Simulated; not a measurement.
# Sm2, PBE: a self-consistent calculation at fixed positions

Program: an electronic-structure code (development build), plane waves with its own PAW datasets. The cell is a known structure type with other elements put in, then strained and with its atoms displaced. It was generated, and needn't be a real material.

## Input

Lengths are in Å, energies in eV and positions fractional. Keys for the starting density, mixing and convergence are left out.

```yaml
crystal:
  lattice:
    - [3.863348, 0.002321, 0.036323]
    - [-1.929664, 3.32122, 0.00305]
    - [0.057886, 0.039033, 6.018875]
  atoms:
    - { symbol: Sm, position: [0.296956, 0.664298, 0.28486] }
    - { symbol: Sm, position: [0.754826, 0.407373, 0.762096] }
kpoints:
  mp_grid: { grid: [5, 5, 3], shift: [0.5, 0.0, 0.5] }
magnetization:
  spin_polarized: false
scf:
  occupations: { method: fermi_dirac }
  lower_state_search: "off"
hamiltonian:
  pseudopotentials: { kind: paw }
  xc: pbe
basis:
  ecutwfc: 420
```

## Result

- Free energy: -16479.7699 eV per cell, -8239.8850 eV per atom (its zero depends on the PAW datasets)
- Energy extrapolated to zero smearing: -16478.9676 eV per cell
- Valence electrons: 32
- k-points at the start of the run: 38
- Spin: not polarised

Electrons near each atom are the smooth valence density's integral over a sphere (radii in Å: Sm 1.40). The spheres may overlap, only waves up to 11 Å⁻¹ are summed, and the values aren't ionic charges.

| Atom | Electrons |
|---|---|
| Sm 1 | 13.67 |
| Sm 2 | 13.67 |

Long-wave Fourier components of the smooth valence density, as its integral over the cell times exp(-iG·r), in electrons:

| h k l | d, Å | Re | Im |
|---|---|---|---|
| 0 0 1 | 6.018 | -1.91 | 0.28 |
| 1 0 0 | 3.341 | -2.45 | 0.40 |
| 1 -1 0 | 3.338 | -11.8 | -0.74 |
| 0 1 0 | 3.322 | -12.7 | 2.92 |
| 0 0 2 | 3.009 | -16.4 | 4.97 |
| 1 0 1 | 2.950 | -15.8 | 5.08 |
| 1 -1 1 | 2.931 | 13.9 | -1.18 |
| 0 1 1 | 2.924 | 12.1 | -4.73 |
| 1 -1 -1 | 2.907 | -12.0 | -2.56 |
| 1 0 -1 | 2.893 | 16.6 | -0.25 |
| 0 1 -1 | 2.893 | -11.2 | 0.87 |
| 1 0 2 | 2.262 | 3.08 | -1.52 |
| 1 -1 2 | 2.246 | 6.20 | -1.47 |
| 0 1 2 | 2.244 | 6.33 | -3.63 |

This state isn't known to be the ground state.
